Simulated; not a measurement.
# Au5Ba, PBEsol: a self-consistent calculation at fixed positions

Program: an electronic-structure code (development build), plane waves with its own PAW datasets. The cell matches entry 1510547 of the Crystallography Open Database, at 1.025 times its volume per atom.

## Input

Lengths are in Å, energies in eV and positions fractional. Keys for the starting density, mixing and convergence are left out.

```yaml
crystal:
  lattice:
    - [2.868336, 4.968099, 0.0]
    - [-2.868336, 4.968099, 0.0]
    - [0.0, 0.0, 4.579255]
  atoms:
    - { symbol: Au, position: [0.3333, 0.3334, 0.0] }
    - { symbol: Au, position: [0.6666, 0.6667, 0.0] }
    - { symbol: Ba, position: [0.0, 0.0, 0.0] }
    - { symbol: Au, position: [0.5, 0.5, 0.5] }
    - { symbol: Au, position: [0.5, 0.0, 0.5] }
    - { symbol: Au, position: [0.0, 0.5, 0.5] }
kpoints:
  mp_grid: { grid: [4, 4, 4], shift: [0.0, 0.0, 0.5] }
magnetization:
  spin_polarized: false
scf:
  occupations: { method: fermi_dirac }
  lower_state_search: "off"
hamiltonian:
  pseudopotentials: { kind: paw }
  xc: pbesol
basis:
  ecutwfc: 420
```

## Result

- Free energy: -70900.5765 eV per cell, -11816.7628 eV per atom (its zero depends on the PAW datasets)
- Energy extrapolated to zero smearing: -70900.5151 eV per cell
- Valence electrons: 105
- k-points at the start of the run: 14
- Spin: not polarised

Electrons near each atom are the smooth valence density's integral over a sphere (radii in Å: Au 1.40, Ba 1.40). The spheres may overlap, only waves up to 11 Å⁻¹ are summed, and the values aren't ionic charges.

| Atom | Electrons |
|---|---|
| Au 1 | 17.87 |
| Au 2 | 17.87 |
| Ba 3 | 7.36 |
| Au 4 | 17.85 |
| Au 5 | 17.85 |
| Au 6 | 17.85 |

Long-wave Fourier components of the smooth valence density, as its integral over the cell times exp(-iG·r), in electrons:

| h k l | d, Å | Re | Im |
|---|---|---|---|
| 0 1 0 | 4.968 | -25.1 | 0.00 |
| 1 0 0 | 4.968 | -25.1 | 0.00 |
| 1 1 0 | 4.968 | -25.1 | 0.00 |
| 0 0 1 | 4.579 | -9.18 | 0.00 |
| 0 1 1 | 3.367 | 4.13 | 0.00 |
| 0 1 -1 | 3.367 | 4.13 | 0.00 |
| 1 0 1 | 3.367 | 4.13 | 0.00 |
| 1 0 -1 | 3.367 | 4.13 | 0.00 |
| 1 1 1 | 3.367 | 4.13 | 0.00 |
| 1 1 -1 | 3.367 | 4.13 | 0.00 |
| 1 -1 0 | 2.868 | 14.2 | 0.01 |
| 1 2 0 | 2.868 | 14.2 | -0.01 |
| 2 1 0 | 2.868 | 14.2 | 0.01 |
| 0 2 0 | 2.484 | 21.4 | 0.01 |

This state isn't known to be the ground state.
